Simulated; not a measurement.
# Si4Te4, HSE06: a self-consistent calculation at fixed positions

Program: an electronic-structure code (development build), plane waves with its own PAW datasets. The cell is a known structure type with other elements put in, at an estimated volume. It was generated, and needn't be a real material.

## Input

Lengths are in Å, energies in eV and positions fractional. Keys for the starting density, mixing and convergence are left out.

```yaml
crystal:
  lattice:
    - [7.365535, 0.0, 0.0]
    - [0.0, 3.923054, 0.0]
    - [0.0, 0.0, 5.695321]
  atoms:
    - { symbol: Si, position: [0.0703, 0.25, 0.8267] }
    - { symbol: Si, position: [0.4297, 0.75, 0.3267] }
    - { symbol: Si, position: [0.5703, 0.25, 0.6733] }
    - { symbol: Si, position: [0.9297, 0.75, 0.1733] }
    - { symbol: Te, position: [0.1716, 0.25, 0.37428] }
    - { symbol: Te, position: [0.3284, 0.75, 0.87428] }
    - { symbol: Te, position: [0.6716, 0.25, 0.12572] }
    - { symbol: Te, position: [0.8284, 0.75, 0.62572] }
kpoints:
  mp_grid: { grid: [2, 3, 2], shift: [0, 0, 0] }
magnetization:
  spin_polarized: false
scf:
  occupations: { method: cold, width: 0.0327 }
hamiltonian:
  pseudopotentials: { kind: paw }
  xc: hse06
basis:
  ecutwfc: 420
```

## Result

The hybrid ran on the mesh above. Its free energy and density were then corrected to a 3×5×3 mesh, by adding the change that a PBE run showed between the two meshes.

- Free energy: -30479.3869 eV per cell, -3809.9234 eV per atom (its zero depends on the PAW datasets)
- Valence electrons: 80
- k-points at the start of the run: 8
- Spin: not polarised

Electrons near each atom are the smooth valence density's integral over a sphere (radii in Å: Si 1.40, Te 1.40). The spheres may overlap, only waves up to 11 Å⁻¹ are summed, and the values aren't ionic charges.

| Atom | Electrons |
|---|---|
| Si 1 | 3.14 |
| Si 2 | 3.14 |
| Si 3 | 3.14 |
| Si 4 | 3.14 |
| Te 5 | 14.21 |
| Te 6 | 14.21 |
| Te 7 | 14.21 |
| Te 8 | 14.21 |

Long-wave Fourier components of the smooth valence density, as its integral over the cell times exp(-iG·r), in electrons:

| h k l | d, Å | Re | Im |
|---|---|---|---|
| 1 0 1 | 4.505 | -12.6 | 0.00 |
| 1 0 -1 | 4.505 | -12.6 | 0.00 |
| 2 0 0 | 3.683 | -20.0 | 0.00 |
| 0 1 1 | 3.231 | -24.0 | 0.00 |
| 0 1 -1 | 3.231 | 24.0 | 0.00 |
| 2 0 1 | 3.092 | -19.8 | 0.00 |
| 2 0 -1 | 3.092 | 19.8 | 0.00 |
| 1 1 1 | 2.959 | 22.3 | 0.00 |
| 1 1 -1 | 2.959 | 22.3 | 0.00 |
| 1 -1 1 | 2.959 | -22.3 | 0.00 |
| 1 -1 -1 | 2.959 | -22.3 | 0.00 |
| 0 0 2 | 2.848 | -2.24 | 0.00 |
| 2 1 0 | 2.685 | -30.2 | 0.00 |
| 2 -1 0 | 2.685 | 30.2 | 0.00 |

This state isn't known to be the ground state.
